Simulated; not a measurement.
# Cu3VSe4, PBE: a self-consistent calculation at fixed positions

Program: an electronic-structure code (development build), plane waves with its own PAW datasets. The cell matches entry 8101225 of the Crystallography Open Database, at 0.985 times its volume per atom.

## Input

Lengths are in Å, energies in eV and positions fractional. Keys for the starting density, mixing and convergence are left out.

```yaml
crystal:
  lattice:
    - [5.534867, 0.0, 0.0]
    - [0.0, 5.534867, 0.0]
    - [0.0, 0.0, 5.534867]
  atoms:
    - { symbol: Cu, position: [0.0, 0.5, 0.5] }
    - { symbol: Cu, position: [0.5, 0.0, 0.5] }
    - { symbol: Cu, position: [0.5, 0.5, 0.0] }
    - { symbol: V, position: [0.5, 0.5, 0.5] }
    - { symbol: Se, position: [0.2554, 0.2554, 0.2554] }
    - { symbol: Se, position: [0.2554, 0.7446, 0.7446] }
    - { symbol: Se, position: [0.7446, 0.7446, 0.2554] }
    - { symbol: Se, position: [0.7446, 0.2554, 0.7446] }
kpoints:
  mp_grid: { grid: [3, 3, 3], shift: [0.5, 0.5, 0.5] }
magnetization:
  spin_polarized: false
scf:
  occupations: { method: fermi_dirac }
  lower_state_search: "off"
hamiltonian:
  pseudopotentials: { kind: paw }
  xc: pbe
basis:
  ecutwfc: 420
```

## Result

- Free energy: -44668.0963 eV per cell, -5583.5120 eV per atom (its zero depends on the PAW datasets)
- Energy extrapolated to zero smearing: -44668.0932 eV per cell
- Valence electrons: 134
- k-points at the start of the run: 4
- Spin: not polarised

Electrons near each atom are the smooth valence density's integral over a sphere (radii in Å: Cu 1.40, V 1.40, Se 1.40). The spheres may overlap, only waves up to 11 Å⁻¹ are summed, and the values aren't ionic charges.

| Atom | Electrons |
|---|---|
| Cu 1 | 18.77 |
| Cu 2 | 18.77 |
| Cu 3 | 18.77 |
| V 4 | 12.57 |
| Se 5 | 15.18 |
| Se 6 | 15.18 |
| Se 7 | 15.18 |
| Se 8 | 15.18 |

Long-wave Fourier components of the smooth valence density, as its integral over the cell times exp(-iG·r), in electrons:

| h k l | d, Å | Re | Im |
|---|---|---|---|
| 0 0 1 | 5.535 | -30.4 | 0.00 |
| 0 1 0 | 5.535 | -30.4 | 0.00 |
| 1 0 0 | 5.535 | -30.4 | 0.00 |
| 0 1 1 | 3.914 | -6.23 | 0.00 |
| 0 1 -1 | 3.914 | -6.23 | 0.00 |
| 1 0 1 | 3.914 | -6.23 | 0.00 |
| 1 0 -1 | 3.914 | -6.23 | 0.00 |
| 1 1 0 | 3.914 | -6.23 | 0.00 |
| 1 -1 0 | 3.914 | -6.23 | 0.00 |
| 1 1 1 | 3.196 | 36.1 | 45.1 |
| 1 1 -1 | 3.196 | 36.1 | -45.1 |
| 1 -1 1 | 3.196 | 36.1 | -45.1 |
| 1 -1 -1 | 3.196 | 36.1 | 45.1 |
| 0 0 2 | 2.767 | 8.72 | 0.00 |

This state isn't known to be the ground state.
